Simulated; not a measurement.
# Ga4Cl4Te4, BLYP: a self-consistent calculation at fixed positions

Program: an electronic-structure code (development build), plane waves with its own PAW datasets. The cell matches entry 7221395 of the Crystallography Open Database, at 0.974 times its volume per atom.

## Input

Lengths are in Å, energies in eV and positions fractional. Keys for the starting density, mixing and convergence are left out.

```yaml
crystal:
  lattice:
    - [5.80064264, 0.0, 0.0]
    - [0.0, 14.33904587, 0.0]
    - [0.0, 0.0, 4.04617622]
  atoms:
    - { symbol: Ga, position: [0.0208, 0.3135, 0.0] }
    - { symbol: Ga, position: [0.9792, 0.6865, 0.0] }
    - { symbol: Ga, position: [0.5208, 0.1865, 0.5] }
    - { symbol: Ga, position: [0.4792, 0.8135, 0.5] }
    - { symbol: Cl, position: [0.2636, 0.428, 0.0] }
    - { symbol: Cl, position: [0.7364, 0.572, 0.0] }
    - { symbol: Cl, position: [0.7636, 0.072, 0.5] }
    - { symbol: Cl, position: [0.2364, 0.928, 0.5] }
    - { symbol: Te, position: [0.245, 0.1563, 0.0] }
    - { symbol: Te, position: [0.755, 0.8437, 0.0] }
    - { symbol: Te, position: [0.745, 0.3437, 0.5] }
    - { symbol: Te, position: [0.255, 0.6563, 0.5] }
kpoints:
  mp_grid: { grid: [3, 2, 5], shift: [0.5, 0.5, 0.5] }
magnetization:
  spin_polarized: false
scf:
  occupations: { method: cold, width: 0.0325 }
  lower_state_search: "off"
hamiltonian:
  pseudopotentials: { kind: paw }
  xc: blyp
basis:
  ecutwfc: 420
```

## Result

- Free energy: -47506.7815 eV per cell, -3958.8985 eV per atom (its zero depends on the PAW datasets)
- Energy extrapolated to zero smearing: -47506.7815 eV per cell
- Valence electrons: 144
- k-points at the start of the run: 6
- Spin: not polarised

Electrons near each atom are the smooth valence density's integral over a sphere (radii in Å: Ga 1.40, Cl 1.28, Te 1.40). The spheres may overlap, only waves up to 11 Å⁻¹ are summed, and the values aren't ionic charges.

| Atom | Electrons |
|---|---|
| Ga 1 | 12.23 |
| Ga 2 | 12.23 |
| Ga 3 | 12.23 |
| Ga 4 | 12.23 |
| Cl 5 | 6.25 |
| Cl 6 | 6.25 |
| Cl 7 | 6.25 |
| Cl 8 | 6.25 |
| Te 9 | 14.21 |
| Te 10 | 14.21 |
| Te 11 | 14.21 |
| Te 12 | 14.21 |

Long-wave Fourier components of the smooth valence density, as its integral over the cell times exp(-iG·r), in electrons:

| h k l | d, Å | Re | Im |
|---|---|---|---|
| 0 2 0 | 7.170 | -39.7 | 0.00 |
| 1 1 0 | 5.377 | -14.7 | 0.00 |
| 1 -1 0 | 5.377 | -14.7 | 0.00 |
| 1 2 0 | 4.510 | -25.0 | 0.00 |
| 1 -2 0 | 4.510 | 25.0 | 0.00 |
| 0 1 1 | 3.894 | -7.30 | 0.00 |
| 0 1 -1 | 3.894 | -7.30 | 0.00 |
| 1 3 0 | 3.689 | 35.7 | 0.00 |
| 1 -3 0 | 3.689 | 35.7 | 0.00 |
| 0 4 0 | 3.585 | -35.4 | 0.00 |
| 1 0 1 | 3.319 | 37.8 | 0.00 |
| 1 0 -1 | 3.319 | 37.8 | 0.00 |
| 1 1 1 | 3.233 | -44.7 | 0.00 |
| 1 1 -1 | 3.233 | -44.7 | 0.00 |

This state isn't known to be the ground state.
